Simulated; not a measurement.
# NaCl, PBE: a self-consistent calculation at fixed positions

Program: an electronic-structure code (development build), plane waves with its own PAW datasets. The cell is a known structure type with other elements put in, at an estimated volume. It was generated, and needn't be a real material.

## Input

Lengths are in Å, energies in eV and positions fractional. Keys for the starting density, mixing and convergence are left out.

```yaml
crystal:
  lattice:
    - [4.368958, 0.0, 0.0]
    - [0.0, 4.368958, 0.0]
    - [0.0, 0.0, 4.368958]
  atoms:
    - { symbol: Na, position: [0.0, 0.0, 0.0] }
    - { symbol: Cl, position: [0.5, 0.5, 0.5] }
kpoints:
  mp_grid: { grid: [4, 4, 4], shift: [0.0, 0.0, 0.0] }
magnetization:
  spin_polarized: false
scf:
  occupations: { method: tetrahedron }
  lower_state_search: "off"
hamiltonian:
  pseudopotentials: { kind: paw }
  xc: pbe
basis:
  ecutwfc: 420
```

## Result

- Free energy: -2568.3753 eV per cell, -1284.1876 eV per atom (its zero depends on the PAW datasets)
- Valence electrons: 16
- k-points at the start of the run: 10
- Spin: not polarised

Electrons near each atom are the smooth valence density's integral over a sphere (radii in Å: Na 1.40, Cl 1.28). The spheres may overlap, only waves up to 11 Å⁻¹ are summed, and the values aren't ionic charges.

| Atom | Electrons |
|---|---|
| Na 1 | 8.02 |
| Cl 2 | 6.14 |

Long-wave Fourier components of the smooth valence density, as its integral over the cell times exp(-iG·r), in electrons:

| h k l | d, Å | Re | Im |
|---|---|---|---|
| 0 0 1 | 4.369 | 2.10 | 0.00 |
| 0 1 0 | 4.369 | 2.10 | 0.00 |
| 1 0 0 | 4.369 | 2.10 | 0.00 |
| 0 1 1 | 3.089 | 10.4 | 0.00 |
| 0 1 -1 | 3.089 | 10.4 | 0.00 |
| 1 0 1 | 3.089 | 10.4 | 0.00 |
| 1 0 -1 | 3.089 | 10.4 | 0.00 |
| 1 1 0 | 3.089 | 10.4 | 0.00 |
| 1 -1 0 | 3.089 | 10.4 | 0.00 |
| 1 1 1 | 2.522 | 3.65 | 0.00 |
| 1 1 -1 | 2.522 | 3.65 | 0.00 |
| 1 -1 1 | 2.522 | 3.65 | 0.00 |
| 1 -1 -1 | 2.522 | 3.65 | 0.00 |
| 0 0 2 | 2.184 | 7.46 | 0.00 |

This state isn't known to be the ground state.
